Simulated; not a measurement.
# N2Cl2Ti2, r2SCAN: a self-consistent calculation at fixed positions

Program: an electronic-structure code (development build), plane waves with its own PAW datasets. The cell is a known structure type with other elements put in, at an estimated volume. It was generated, and needn't be a real material.

## Input

Lengths are in Å, energies in eV and positions fractional. Keys for the starting density, mixing and convergence are left out.

```yaml
crystal:
  lattice:
    - [3.81070724, 0.0, 0.0]
    - [0.0, 3.38293305, 0.0]
    - [0.0, 0.0, 8.09750037]
  atoms:
    - { symbol: "N", position: [0.75, 0.75, 0.9446] }
    - { symbol: "N", position: [0.25, 0.25, 0.0554] }
    - { symbol: Cl, position: [0.25, 0.25, 0.66804] }
    - { symbol: Cl, position: [0.75, 0.75, 0.33196] }
    - { symbol: Ti, position: [0.25, 0.75, 0.88068] }
    - { symbol: Ti, position: [0.75, 0.25, 0.11932] }
kpoints:
  mp_grid: { grid: [5, 5, 3], shift: [0.5, 0.0, 0.5] }
magnetization:
  spin_polarized: false
scf:
  occupations: { method: fermi_dirac }
  lower_state_search: "off"
hamiltonian:
  pseudopotentials: { kind: paw }
  xc: r2scan
basis:
  ecutwfc: 500
```

## Result

- Free energy: -7955.5584 eV per cell, -1325.9264 eV per atom (its zero depends on the PAW datasets)
- Energy extrapolated to zero smearing: -7955.5583 eV per cell
- Valence electrons: 48
- k-points at the start of the run: 18
- Spin: not polarised

Electrons near each atom are the smooth valence density's integral over a sphere (radii in Å: N 1.02, Cl 1.28, Ti 1.40). The spheres may overlap, only waves up to 11 Å⁻¹ are summed, and the values aren't ionic charges.

| Atom | Electrons |
|---|---|
| N 1 | 4.94 |
| N 2 | 4.94 |
| Cl 3 | 6.27 |
| Cl 4 | 6.27 |
| Ti 5 | 11.26 |
| Ti 6 | 11.26 |

Long-wave Fourier components of the smooth valence density, as its integral over the cell times exp(-iG·r), in electrons:

| h k l | d, Å | Re | Im |
|---|---|---|---|
| 0 0 1 | 8.098 | 18.7 | 0.00 |
| 0 0 2 | 4.049 | 2.74 | 0.00 |
| 1 0 1 | 3.448 | 15.2 | 0.00 |
| 1 0 -1 | 3.448 | -15.2 | 0.00 |
| 0 1 1 | 3.122 | -5.94 | 0.00 |
| 0 1 -1 | 3.122 | 5.94 | 0.00 |
| 1 0 2 | 2.775 | 3.97 | 0.00 |
| 1 0 -2 | 2.775 | -3.97 | 0.00 |
| 0 0 3 | 2.699 | 0.89 | 0.00 |
| 0 1 2 | 2.596 | -21.3 | 0.00 |
| 0 1 -2 | 2.596 | 21.3 | 0.00 |
| 1 1 0 | 2.530 | 1.20 | 0.00 |
| 1 -1 0 | 2.530 | -1.20 | 0.00 |
| 1 1 1 | 2.415 | 5.70 | 0.00 |

This state isn't known to be the ground state.
